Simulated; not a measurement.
# Zn2CuCr2O8, a composed functional: a self-consistent calculation at fixed positions

Program: an electronic-structure code (development build), plane waves with its own PAW datasets. The cell is a known structure type with other elements put in, at an estimated volume. It was generated, and needn't be a real material.

## Input

Lengths are in Å, energies in eV and positions fractional. Keys for the starting density, mixing and convergence are left out.

```yaml
crystal:
  lattice:
    - [4.87064459, 0.0, 0.0]
    - [0.45056795, 6.44337528, 0.0]
    - [-1.94081351, -1.68621901, 4.37160956]
  atoms:
    - { symbol: Zn, position: [0.2332, 0.1855, 0.742] }
    - { symbol: Zn, position: [0.7668, 0.8145, 0.258] }
    - { symbol: Cu, position: [0.5, 0.5, 0.5] }
    - { symbol: Cr, position: [0.8607, 0.2785, 0.136] }
    - { symbol: Cr, position: [0.1393, 0.7215, 0.864] }
    - { symbol: O, position: [0.18, 0.342, 0.123] }
    - { symbol: O, position: [0.82, 0.658, 0.877] }
    - { symbol: O, position: [0.892, 0.116, 0.339] }
    - { symbol: O, position: [0.108, 0.884, 0.661] }
    - { symbol: O, position: [0.65, 0.163, 0.755] }
    - { symbol: O, position: [0.35, 0.837, 0.245] }
    - { symbol: O, position: [0.748, 0.527, 0.283] }
    - { symbol: O, position: [0.252, 0.473, 0.717] }
kpoints:
  mp_grid: { grid: [4, 3, 4], shift: [0.0, 0.5, 0.0] }
magnetization:
  spin_polarized: false
scf:
  occupations: { method: fermi_dirac }
  lower_state_search: "off"
hamiltonian:
  pseudopotentials: { kind: paw }
  xc: { exchange: r2scan, correlation: pbe }
basis:
  ecutwfc: 500
```

## Result

- Free energy: -24593.2423 eV per cell, -1891.7879 eV per atom (its zero depends on the PAW datasets)
- Energy extrapolated to zero smearing: -24593.1562 eV per cell
- Valence electrons: 119
- k-points at the start of the run: 26
- Spin: not polarised

Electrons near each atom are the smooth valence density's integral over a sphere (radii in Å: Zn 1.40, Cu 1.40, Cr 1.40, O 0.95). The spheres may overlap, only waves up to 11 Å⁻¹ are summed, and the values aren't ionic charges.

| Atom | Electrons |
|---|---|
| Zn 1 | 12.10 |
| Zn 2 | 12.10 |
| Cu 3 | 19.07 |
| Cr 4 | 16.44 |
| Cr 5 | 16.44 |
| O 6 | 5.85 |
| O 7 | 5.85 |
| O 8 | 5.85 |
| O 9 | 5.85 |
| O 10 | 5.71 |
| O 11 | 5.71 |
| O 12 | 5.86 |
| O 13 | 5.86 |

Long-wave Fourier components of the smooth valence density, as its integral over the cell times exp(-iG·r), in electrons:

| h k l | d, Å | Re | Im |
|---|---|---|---|
| 0 1 0 | 6.012 | -16.4 | 0.00 |
| 1 0 0 | 4.486 | 6.29 | 0.00 |
| 0 0 1 | 4.372 | -2.78 | 0.00 |
| 0 1 -1 | 4.360 | 7.21 | 0.00 |
| 1 0 -1 | 3.989 | -8.20 | 0.00 |
| 1 1 -1 | 3.809 | 3.25 | 0.00 |
| 1 -1 0 | 3.738 | 14.0 | 0.00 |
| 1 1 0 | 3.468 | 14.8 | 0.00 |
| 0 1 1 | 3.052 | 7.55 | 0.00 |
| 0 2 -1 | 3.040 | -50.7 | 0.00 |
| 0 2 0 | 3.006 | -12.5 | 0.00 |
| 1 -1 -1 | 2.987 | -40.4 | 0.00 |
| 1 2 -1 | 2.770 | 15.4 | 0.00 |
| 1 -1 1 | 2.715 | -6.83 | 0.00 |

This state isn't known to be the ground state.
